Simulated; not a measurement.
# Zn18O17P, PBEsol: a self-consistent calculation at fixed positions

Program: an electronic-structure code (development build), plane waves with its own PAW datasets. The cell is a crystal's, with a point defect. It was generated, and needn't be a real material.

## Input

Lengths are in Å, energies in eV and positions fractional. Keys for the starting density, mixing and convergence are left out.

```yaml
crystal:
  lattice:
    - [9.74921596, 0.0, 0.0]
    - [-4.87460798, 8.44306869, 0.0]
    - [0.0, 0.0, 5.24832793]
  atoms:
    - { symbol: Zn, position: [0.111111111, 0.888888889, 0.0] }
    - { symbol: Zn, position: [0.111111111, 0.222222222, 0.0] }
    - { symbol: Zn, position: [0.121480873, 0.560740436, 0.005646335] }
    - { symbol: Zn, position: [0.444444444, 0.888888889, 0.0] }
    - { symbol: Zn, position: [0.444444444, 0.222222222, 0.0] }
    - { symbol: Zn, position: [0.444444444, 0.555555556, 0.0] }
    - { symbol: Zn, position: [0.777777778, 0.888888889, 0.0] }
    - { symbol: Zn, position: [0.772592897, 0.21185246, 0.005646335] }
    - { symbol: Zn, position: [0.772592897, 0.560740436, 0.005646335] }
    - { symbol: Zn, position: [0.222222222, 0.777777778, 0.5] }
    - { symbol: Zn, position: [0.222222222, 0.111111111, 0.5] }
    - { symbol: Zn, position: [0.222222222, 0.444444444, 0.5] }
    - { symbol: Zn, position: [0.555555556, 0.777777778, 0.5] }
    - { symbol: Zn, position: [0.555555556, 0.111111111, 0.5] }
    - { symbol: Zn, position: [0.555555556, 0.444444444, 0.5] }
    - { symbol: Zn, position: [0.888888889, 0.777777778, 0.5] }
    - { symbol: Zn, position: [0.888888889, 0.111111111, 0.5] }
    - { symbol: Zn, position: [0.888888889, 0.444444444, 0.482388349] }
    - { symbol: O, position: [0.111111111, 0.888888889, 0.379] }
    - { symbol: O, position: [0.111111111, 0.222222222, 0.379] }
    - { symbol: O, position: [0.111111111, 0.555555556, 0.379] }
    - { symbol: O, position: [0.444444444, 0.888888889, 0.379] }
    - { symbol: O, position: [0.444444444, 0.222222222, 0.379] }
    - { symbol: O, position: [0.444444444, 0.555555556, 0.379] }
    - { symbol: O, position: [0.777777778, 0.888888889, 0.379] }
    - { symbol: O, position: [0.777777778, 0.222222222, 0.379] }
    - { symbol: O, position: [0.777777778, 0.555555556, 0.379] }
    - { symbol: O, position: [0.222222222, 0.777777778, 0.879] }
    - { symbol: O, position: [0.222222222, 0.111111111, 0.879] }
    - { symbol: O, position: [0.222222222, 0.444444444, 0.879] }
    - { symbol: O, position: [0.555555556, 0.777777778, 0.879] }
    - { symbol: O, position: [0.555555556, 0.111111111, 0.879] }
    - { symbol: O, position: [0.555555556, 0.444444444, 0.879] }
    - { symbol: O, position: [0.888888889, 0.777777778, 0.879] }
    - { symbol: O, position: [0.888888889, 0.111111111, 0.879] }
    - { symbol: P, position: [0.888888889, 0.444444444, 0.879], spin: 1.0 }
kpoints:
  mp_grid: { grid: [2, 2, 4], shift: [0.0, 0.0, 0.5] }
magnetization:
  spin_polarized: true
scf:
  occupations: { method: fermi_dirac, width: 0.0619 }
hamiltonian:
  pseudopotentials: { kind: paw }
  xc: pbesol
basis:
  ecutwfc: 420
```

## Result

- Free energy: -69334.4397 eV per cell, -1925.9567 eV per atom (its zero depends on the PAW datasets)
- Energy extrapolated to zero smearing: -69334.3800 eV per cell
- Valence electrons: 323
- k-points at the start of the run: 4
- Spin: collinear

Electrons near each atom are the smooth valence density's integral over a sphere (radii in Å: Zn 1.40, O 0.95, P 1.39). The spheres may overlap, only waves up to 11 Å⁻¹ are summed, and the values aren't ionic charges. The spin moments are the program's own, from other spheres that don't overlap.

| Atom | Electrons | Spin moment, μB |
|---|---|---|
| Zn 1 | 11.80 | 0.00 |
| Zn 2 | 11.80 | 0.00 |
| Zn 3 | 12.13 | 0.00 |
| Zn 4 | 11.82 | 0.00 |
| Zn 5 | 11.80 | 0.00 |
| Zn 6 | 11.82 | 0.00 |
| Zn 7 | 11.82 | 0.00 |
| Zn 8 | 12.13 | 0.00 |
| Zn 9 | 12.13 | 0.00 |
| Zn 10 | 11.80 | 0.00 |
| Zn 11 | 11.81 | 0.00 |
| Zn 12 | 11.80 | 0.00 |
| Zn 13 | 11.81 | 0.00 |
| Zn 14 | 11.80 | 0.00 |
| Zn 15 | 11.80 | 0.00 |
| Zn 16 | 11.80 | 0.00 |
| Zn 17 | 11.80 | 0.00 |
| Zn 18 | 12.12 | 0.00 |
| O 19 | 5.69 | 0.00 |
| O 20 | 5.69 | 0.00 |
| O 21 | 5.70 | 0.00 |
| O 22 | 5.69 | 0.00 |
| O 23 | 5.69 | 0.00 |
| O 24 | 5.69 | 0.00 |
| O 25 | 5.69 | 0.00 |
| O 26 | 5.70 | 0.00 |
| O 27 | 5.70 | 0.00 |
| O 28 | 5.70 | 0.00 |
| O 29 | 5.69 | 0.00 |
| O 30 | 5.70 | 0.00 |
| O 31 | 5.69 | 0.00 |
| O 32 | 5.70 | 0.00 |
| O 33 | 5.70 | 0.00 |
| O 34 | 5.70 | 0.00 |
| O 35 | 5.70 | 0.00 |
| P 36 | 5.51 | 0.01 |

Long-wave Fourier components of the smooth valence density, as its integral over the cell times exp(-iG·r), in electrons:

| h k l | d, Å | Re | Im |
|---|---|---|---|
| 1 0 0 | 8.443 | -2.21 | -1.28 |
| 1 -1 0 | 8.443 | 2.21 | 1.27 |
| 0 1 0 | 8.443 | 2.21 | 1.27 |
| 0 0 1 | 5.248 | -1.28 | -3.45 |
| 2 -1 0 | 4.875 | 1.75 | 3.04 |
| 1 1 0 | 4.875 | 1.75 | 3.04 |
| 1 -2 0 | 4.875 | -3.51 | 0.00 |
| 0 1 1 | 4.457 | 1.25 | 4.05 |
| 0 1 -1 | 4.457 | 3.09 | -1.67 |
| 1 0 1 | 4.457 | -0.10 | -3.51 |
| 1 0 -1 | 4.457 | -4.13 | 0.95 |
| 1 -1 1 | 4.457 | 1.25 | 4.05 |
| 1 -1 -1 | 4.457 | 3.09 | -1.67 |
| 2 0 0 | 4.221 | -1.96 | -3.38 |

This state isn't known to be the ground state.
